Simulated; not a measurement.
# Ni4Hg2Se6, r2SCAN with spin-orbit coupling: a self-consistent calculation at fixed positions

Program: an electronic-structure code (development build), plane waves with its own PAW datasets. The cell is a known structure type with other elements put in, at an estimated volume. It was generated, and needn't be a real material.

## Input

Lengths are in Å, energies in eV and positions fractional. Keys for the starting density, mixing and convergence are left out.

```yaml
crystal:
  lattice:
    - [7.08934, 0.0, 0.0]
    - [0.0, 7.08934, 0.0]
    - [0.0, 0.0, 5.109299]
  atoms:
    - { symbol: Ni, position: [0.0, 0.0, 0.0] }
    - { symbol: Ni, position: [0.5, 0.0, 0.0] }
    - { symbol: Ni, position: [0.0, 0.5, 0.0] }
    - { symbol: Ni, position: [0.5, 0.5, 0.0] }
    - { symbol: Hg, position: [0.33333, 0.66667, 0.3507] }
    - { symbol: Hg, position: [0.66667, 0.33333, 0.6493] }
    - { symbol: Se, position: [0.8196, 0.1804, 0.2492] }
    - { symbol: Se, position: [0.8196, 0.6392, 0.2492] }
    - { symbol: Se, position: [0.3608, 0.1804, 0.2492] }
    - { symbol: Se, position: [0.1804, 0.8196, 0.7508] }
    - { symbol: Se, position: [0.6392, 0.8196, 0.7508] }
    - { symbol: Se, position: [0.1804, 0.3608, 0.7508] }
kpoints:
  mp_grid: { grid: [3, 3, 4], shift: [0.0, 0.0, 0.0] }
magnetization:
  noncollinear: true
  spin_orbit: true
scf:
  occupations: { method: fermi_dirac }
hamiltonian:
  pseudopotentials: { kind: paw_fr }
  xc: r2scan
basis:
  ecutwfc: 500
```

## Result

- Free energy: -83825.0248 eV per cell, -6985.4187 eV per atom (its zero depends on the PAW datasets)
- Energy extrapolated to zero smearing: -83824.8487 eV per cell
- Valence electrons: 208
- k-points at the start of the run: 14
- Spin: spinor wavefunctions, with every site's spin moment under 0.01 μB

Electrons near each atom are the smooth valence density's integral over a sphere (radii in Å: Ni 1.38, Hg 1.40, Se 1.40). The spheres may overlap, only waves up to 11 Å⁻¹ are summed, and the values aren't ionic charges.

| Atom | Electrons |
|---|---|
| Ni 1 | 17.53 |
| Ni 2 | 18.06 |
| Ni 3 | 18.06 |
| Ni 4 | 17.35 |
| Hg 5 | 18.61 |
| Hg 6 | 18.61 |
| Se 7 | 15.00 |
| Se 8 | 15.11 |
| Se 9 | 15.11 |
| Se 10 | 15.00 |
| Se 11 | 15.11 |
| Se 12 | 15.11 |

Long-wave Fourier components of the smooth valence density, as its integral over the cell times exp(-iG·r), in electrons:

| h k l | d, Å | Re | Im |
|---|---|---|---|
| 0 1 0 | 7.089 | -12.1 | 0.00 |
| 1 0 0 | 7.089 | -12.1 | 0.00 |
| 0 0 1 | 5.109 | 45.2 | 0.00 |
| 1 1 0 | 5.013 | 7.64 | 0.00 |
| 1 -1 0 | 5.013 | -10.9 | 0.00 |
| 0 1 1 | 4.145 | 3.75 | 0.00 |
| 0 1 -1 | 4.145 | 14.3 | 0.00 |
| 1 0 1 | 4.145 | 14.3 | 0.00 |
| 1 0 -1 | 4.145 | 3.75 | 0.00 |
| 1 1 1 | 3.578 | -16.9 | 0.00 |
| 1 1 -1 | 3.578 | -16.9 | 0.00 |
| 1 -1 1 | 3.578 | 2.99 | 0.00 |
| 1 -1 -1 | 3.578 | 13.4 | 0.00 |
| 0 2 0 | 3.545 | 9.39 | 0.00 |

A later search on this cell and these settings reached a state 12 meV per atom lower, so the state above isn't the ground state.
